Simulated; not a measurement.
# NdCu2Si2, PBE: a self-consistent calculation at fixed positions

Program: an electronic-structure code (development build), plane waves with its own PAW datasets. The cell is a known structure type with other elements put in, then strained and with its atoms displaced. It was generated, and needn't be a real material.

## Input

Lengths are in Å, energies in eV and positions fractional. Keys for the starting density, mixing and convergence are left out.

```yaml
crystal:
  lattice:
    - [0.026879, 3.907686, -0.035927]
    - [3.986669, 0.026879, 0.012367]
    - [1.990561, 2.014386, -5.274505]
  atoms:
    - { symbol: Nd, position: [0.028932, 0.020255, 0.97336] }
    - { symbol: Cu, position: [0.773212, 0.24873, 0.482902] }
    - { symbol: Cu, position: [0.289902, 0.750759, 0.477626] }
    - { symbol: Si, position: [0.37357, 0.356569, 0.228134] }
    - { symbol: Si, position: [0.629428, 0.628016, 0.774418] }
kpoints:
  mp_grid: { grid: [5, 5, 4], shift: [0.0, 0.0, 0.0] }
magnetization:
  spin_polarized: false
scf:
  occupations: { method: fermi_dirac }
  lower_state_search: "off"
hamiltonian:
  pseudopotentials: { kind: paw }
  xc: pbe
basis:
  ecutwfc: 420
```

## Result

- Free energy: -21854.0317 eV per cell, -4370.8063 eV per atom (its zero depends on the PAW datasets)
- Energy extrapolated to zero smearing: -21853.7479 eV per cell
- Valence electrons: 60
- k-points at the start of the run: 51
- Spin: not polarised

Electrons near each atom are the smooth valence density's integral over a sphere (radii in Å: Nd 1.40, Cu 1.40, Si 1.40). The spheres may overlap, only waves up to 11 Å⁻¹ are summed, and the values aren't ionic charges.

| Atom | Electrons |
|---|---|
| Nd 1 | 11.58 |
| Cu 2 | 18.77 |
| Cu 3 | 18.74 |
| Si 4 | 3.66 |
| Si 5 | 3.57 |

Long-wave Fourier components of the smooth valence density, as its integral over the cell times exp(-iG·r), in electrons:

| h k l | d, Å | Re | Im |
|---|---|---|---|
| 0 0 1 | 5.262 | -23.0 | -2.50 |
| 0 1 0 | 3.736 | 6.09 | -1.18 |
| 0 1 1 | 3.720 | 5.59 | 0.24 |
| 1 0 1 | 3.685 | 6.47 | -0.16 |
| 1 0 0 | 3.641 | 3.98 | -1.13 |
| 1 1 1 | 2.810 | -20.6 | 1.28 |
| 1 -1 0 | 2.771 | -20.0 | 5.17 |
| 0 1 -1 | 2.642 | 5.50 | -1.45 |
| 1 0 2 | 2.634 | 5.44 | 0.79 |
| 0 0 2 | 2.631 | 30.1 | 8.54 |
| 0 1 2 | 2.625 | 5.10 | 0.94 |
| 1 0 -1 | 2.587 | 7.47 | -2.38 |
| 1 1 2 | 2.487 | 31.6 | 1.49 |
| 1 -1 1 | 2.470 | 31.1 | -1.46 |

This state isn't known to be the ground state.
